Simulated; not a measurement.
# Cu3ZnN, PBE +U: a self-consistent calculation at fixed positions

Program: an electronic-structure code (development build), plane waves with its own PAW datasets. The cell is a known structure type with other elements put in, then strained and with its atoms displaced. It was generated, and needn't be a real material.

## Input

Lengths are in Å, energies in eV and positions fractional. Keys for the starting density, mixing and convergence are left out.

```yaml
crystal:
  lattice:
    - [3.647084, 0.031013, 0.017817]
    - [0.031013, 3.667118, -0.061693]
    - [0.017817, -0.061693, 3.866112]
  atoms:
    - { symbol: Cu, position: [0.971198, 0.446846, 0.510809] }
    - { symbol: Cu, position: [0.474707, 0.96405, 0.502376] }
    - { symbol: Cu, position: [0.478373, 0.563069, 0.015876] }
    - { symbol: Zn, position: [0.031834, 0.012868, 0.988374] }
    - { symbol: "N", position: [0.475627, 0.504263, 0.534741] }
kpoints:
  mp_grid: { grid: [5, 5, 5], shift: [0.5, 0.0, 0.5] }
magnetization:
  spin_polarized: true
scf:
  occupations: { method: fermi_dirac, width: 0.0535 }
hamiltonian:
  pseudopotentials: { kind: paw }
  xc: pbe
  hubbard:
    projectors: all-electron-ortho-atomic
    sites: [{ species: Cu, l: d, u_eff: 4.56 }]
    double_counting: amf
basis:
  ecutwfc: 420
```

## Result

- Free energy: -23575.7739 eV per cell, -4715.1548 eV per atom (its zero depends on the PAW datasets)
- Energy extrapolated to zero smearing: -23575.7636 eV per cell
- Valence electrons: 74
- k-points at the start of the run: 63
- Spin: collinear, with every site's spin moment under 0.01 μB

Electrons near each atom are the smooth valence density's integral over a sphere (radii in Å: Cu 1.40, Zn 1.40, N 1.02). The spheres may overlap, only waves up to 11 Å⁻¹ are summed, and the values aren't ionic charges.

| Atom | Electrons |
|---|---|
| Cu 1 | 19.59 |
| Cu 2 | 19.75 |
| Cu 3 | 19.34 |
| Zn 4 | 11.62 |
| N 5 | 5.34 |

Long-wave Fourier components of the smooth valence density, as its integral over the cell times exp(-iG·r), in electrons:

| h k l | d, Å | Re | Im |
|---|---|---|---|
| 0 0 1 | 3.864 | -10.3 | 1.26 |
| 0 1 0 | 3.665 | -8.53 | 3.80 |
| 1 0 0 | 3.647 | -10.2 | -4.22 |
| 0 1 -1 | 2.704 | -3.09 | 5.56 |
| 1 0 1 | 2.665 | -2.98 | -1.29 |
| 1 0 -1 | 2.639 | -2.78 | -5.21 |
| 0 1 1 | 2.617 | -1.49 | 6.42 |
| 1 1 0 | 2.608 | -0.87 | -17.1 |
| 1 -1 0 | 2.563 | -4.66 | 9.41 |
| 1 1 -1 | 2.178 | 37.3 | 6.26 |
| 1 -1 1 | 2.166 | 39.1 | 1.21 |
| 1 1 1 | 2.145 | 37.4 | 4.13 |
| 1 -1 -1 | 2.107 | 37.4 | 3.19 |
| 0 0 2 | 1.932 | 40.7 | -3.94 |

This state isn't known to be the ground state.
